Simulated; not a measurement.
# SnLiMgNi, HSE06: a self-consistent calculation at fixed positions

Program: an electronic-structure code (development build), plane waves with its own PAW datasets. The cell is a known structure type with other elements put in, then strained and with its atoms displaced. It was generated, and needn't be a real material.

## Input

Lengths are in Å, energies in eV and positions fractional. Keys for the starting density, mixing and convergence are left out.

```yaml
crystal:
  lattice:
    - [-0.019621, 3.268153, 3.327329]
    - [3.227, 0.093551, 3.214157]
    - [3.284011, 3.211992, 0.036539]
  atoms:
    - { symbol: Sn, position: [0.978124, 0.02611, 0.032248], spin: 0.0 }
    - { symbol: Li, position: [0.663064, 0.709205, 0.804055], spin: 0.0 }
    - { symbol: Mg, position: [0.417468, 0.527277, 0.453186], spin: 0.0 }
    - { symbol: Ni, position: [0.21866, 0.170529, 0.270753], spin: 2.0 }
kpoints:
  mp_grid: { grid: [3, 3, 3], shift: [0, 0, 0] }
magnetization:
  spin_polarized: true
scf:
  occupations: { method: fermi_dirac }
hamiltonian:
  pseudopotentials: { kind: paw }
  xc: hse06
basis:
  ecutwfc: 420
```

## Result

The hybrid ran on the mesh above. Its free energy and density were then corrected to a 5×5×5 mesh, by adding the change that a PBE run showed between the two meshes.

- Free energy: -13995.2397 eV per cell, -3498.8099 eV per atom (its zero depends on the PAW datasets)
- Valence electrons: 45
- k-points at the start of the run: 14
- Spin: collinear, with every site's spin moment under 0.01 μB

Electrons near each atom are the smooth valence density's integral over a sphere (radii in Å: Sn 1.40, Li 1.40, Mg 1.40, Ni 1.38). The spheres may overlap, only waves up to 11 Å⁻¹ are summed, and the values aren't ionic charges.

| Atom | Electrons |
|---|---|
| Sn 1 | 12.39 |
| Li 2 | 2.93 |
| Mg 3 | 9.05 |
| Ni 4 | 17.64 |

Long-wave Fourier components of the smooth valence density, as its integral over the cell times exp(-iG·r), in electrons:

| h k l | d, Å | Re | Im |
|---|---|---|---|
| 1 0 0 | 3.809 | 4.74 | -15.6 |
| 1 1 1 | 3.780 | -3.94 | 3.96 |
| 0 0 1 | 3.721 | 0.79 | -17.1 |
| 0 1 0 | 3.635 | 8.43 | -11.3 |
| 0 1 1 | 3.264 | 0.22 | -7.26 |
| 1 1 0 | 3.249 | 3.39 | -8.32 |
| 1 0 1 | 3.191 | -2.43 | 3.43 |
| 2 1 1 | 2.332 | 18.1 | 14.7 |
| 1 0 -1 | 2.331 | 24.2 | 8.52 |
| 1 1 2 | 2.296 | 21.4 | 7.57 |
| 1 2 1 | 2.276 | 17.9 | 11.6 |
| 1 -1 0 | 2.268 | 23.0 | 2.72 |
| 0 1 -1 | 2.225 | 21.9 | 5.08 |
| 2 1 0 | 1.994 | -5.34 | 2.40 |

This state isn't known to be the ground state.
